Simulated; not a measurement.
# S2PrRb, r2SCAN +U: a self-consistent calculation at fixed positions

Program: an electronic-structure code (development build), plane waves with its own PAW datasets. The cell is a known structure type with other elements put in, then strained and with its atoms displaced. It was generated, and needn't be a real material.

## Input

Lengths are in Å, energies in eV and positions fractional. Keys for the starting density, mixing and convergence are left out.

```yaml
crystal:
  lattice:
    - [4.199416, -0.040435, -0.040905]
    - [-2.134726, 3.693458, -0.019645]
    - [-2.185486, 1.160751, 7.501636]
  atoms:
    - { symbol: S, position: [0.213915, 0.765895, 0.703261] }
    - { symbol: S, position: [0.765321, 0.235101, 0.303627] }
    - { symbol: Pr, position: [0.52212, 0.519178, 0.498915] }
    - { symbol: Rb, position: [0.981956, 0.978582, 0.002287] }
kpoints:
  mp_grid: { grid: [5, 5, 3], shift: [0.5, 0.0, 0.0] }
magnetization:
  spin_polarized: false
scf:
  occupations: { method: gaussian, width: 0.0232 }
hamiltonian:
  pseudopotentials: { kind: paw }
  xc: r2scan
  hubbard: { projectors: atomic, sites: [{ species: Pr, l: f, u_eff: 4.23 }] }
basis:
  ecutwfc: 500
```

## Result

- Free energy: -12044.3937 eV per cell, -3011.0984 eV per atom (its zero depends on the PAW datasets)
- Energy extrapolated to zero smearing: -12044.3937 eV per cell
- Valence electrons: 34
- k-points at the start of the run: 38
- Spin: not polarised

Electrons near each atom are the smooth valence density's integral over a sphere (radii in Å: S 1.32, Pr 1.40, Rb 1.40). The spheres may overlap, only waves up to 11 Å⁻¹ are summed, and the values aren't ionic charges.

| Atom | Electrons |
|---|---|
| S 1 | 5.40 |
| S 2 | 5.41 |
| Pr 3 | 10.32 |
| Rb 4 | 7.49 |

Eigenvalues of the Hubbard occupation matrices (for one spin):

- Pr 3 4f: 0.01 0.01 0.01 0.02 0.03 0.04 1.00

Long-wave Fourier components of the smooth valence density, as the integral over the cell of the density times exp(-iG·r), in electrons:

| h k l | d, Å | Re | Im |
|---|---|---|---|
| 0 0 1 | 7.492 | -6.65 | -0.10 |
| 0 0 2 | 3.746 | 6.53 | 0.21 |
| 0 1 0 | 3.637 | -1.10 | 1.53 |
| 1 -1 -1 | 3.631 | -1.38 | 0.18 |
| 1 0 0 | 3.553 | -0.55 | 1.60 |
| 1 -1 0 | 3.487 | 5.09 | -0.69 |
| 1 0 -1 | 3.470 | 4.83 | -0.94 |
| 0 1 1 | 3.468 | 4.92 | -0.01 |
| 0 1 -1 | 3.106 | 15.4 | 0.01 |
| 1 -1 -2 | 3.085 | 15.4 | 0.45 |
| 1 0 1 | 3.002 | 14.5 | -0.09 |
| 1 0 -2 | 2.856 | 0.94 | 1.62 |
| 1 -1 1 | 2.837 | 1.36 | 0.06 |
| 0 1 2 | 2.813 | 1.19 | 0.84 |

This state isn't known to be the ground state. Spin polarisation was switched off, and a magnetic state may lie much lower.
